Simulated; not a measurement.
# LaFeGe3, a composed functional: a self-consistent calculation at fixed positions

Program: an electronic-structure code (development build), plane waves with its own PAW datasets. The cell is disordered. It was generated, and needn't be a real material.

## Input

Lengths are in Å, energies in eV and positions fractional. Keys for the starting density, mixing and convergence are left out.

```yaml
crystal:
  lattice:
    - [4.473397, 0.011411, 0.211758]
    - [-0.416362, 5.573307, -0.680557]
    - [0.656119, 0.029379, 4.247302]
  atoms:
    - { symbol: La, position: [0.305067, 0.683017, 0.349791] }
    - { symbol: Fe, position: [0.138542, 0.267043, 0.86441] }
    - { symbol: Ge, position: [0.691654, 0.410395, 0.666446] }
    - { symbol: Ge, position: [0.893102, 0.852522, 0.9583] }
    - { symbol: Ge, position: [0.571236, 0.19727, 0.15945] }
kpoints:
  mp_grid: { grid: [4, 3, 4], shift: [0.0, 0.0, 0.0] }
magnetization:
  spin_polarized: false
scf:
  occupations: { method: gaussian, width: 0.0209 }
  lower_state_search: "off"
hamiltonian:
  pseudopotentials: { kind: paw }
  xc: { exchange: r2scan, correlation: pbe }
basis:
  ecutwfc: 500
```

## Result

- Free energy: -23655.3746 eV per cell, -4731.0749 eV per atom (its zero depends on the PAW datasets)
- Energy extrapolated to zero smearing: -23655.3739 eV per cell
- Valence electrons: 69
- k-points at the start of the run: 26
- Spin: not polarised

Electrons near each atom are the smooth valence density's integral over a sphere (radii in Å: La 1.40, Fe 1.40, Ge 1.40). The spheres may overlap, only waves up to 11 Å⁻¹ are summed, and the values aren't ionic charges.

| Atom | Electrons |
|---|---|
| La 1 | 8.25 |
| Fe 2 | 15.56 |
| Ge 3 | 13.13 |
| Ge 4 | 13.04 |
| Ge 5 | 13.16 |

Long-wave Fourier components of the smooth valence density, as its integral over the cell times exp(-iG·r), in electrons:

| h k l | d, Å | Re | Im |
|---|---|---|---|
| 0 1 0 | 5.579 | -3.76 | -15.5 |
| 1 0 0 | 4.382 | 1.12 | 6.41 |
| 0 0 1 | 4.186 | 16.5 | 8.20 |
| 0 1 -1 | 3.542 | 5.42 | 3.04 |
| 1 -1 0 | 3.540 | 5.79 | -7.93 |
| 1 0 1 | 3.366 | 7.93 | 14.2 |
| 1 1 0 | 3.359 | 3.74 | 7.92 |
| 0 1 1 | 3.182 | 18.7 | -12.8 |
| 1 -1 1 | 3.065 | 12.5 | 17.5 |
| 0 2 0 | 2.789 | -18.9 | 11.3 |
| 1 0 -1 | 2.773 | 11.3 | -12.6 |
| 1 1 1 | 2.729 | 3.56 | 8.40 |
| 1 1 -1 | 2.523 | -24.4 | 15.1 |
| 0 2 -1 | 2.450 | 3.15 | 1.42 |

This state isn't known to be the ground state.
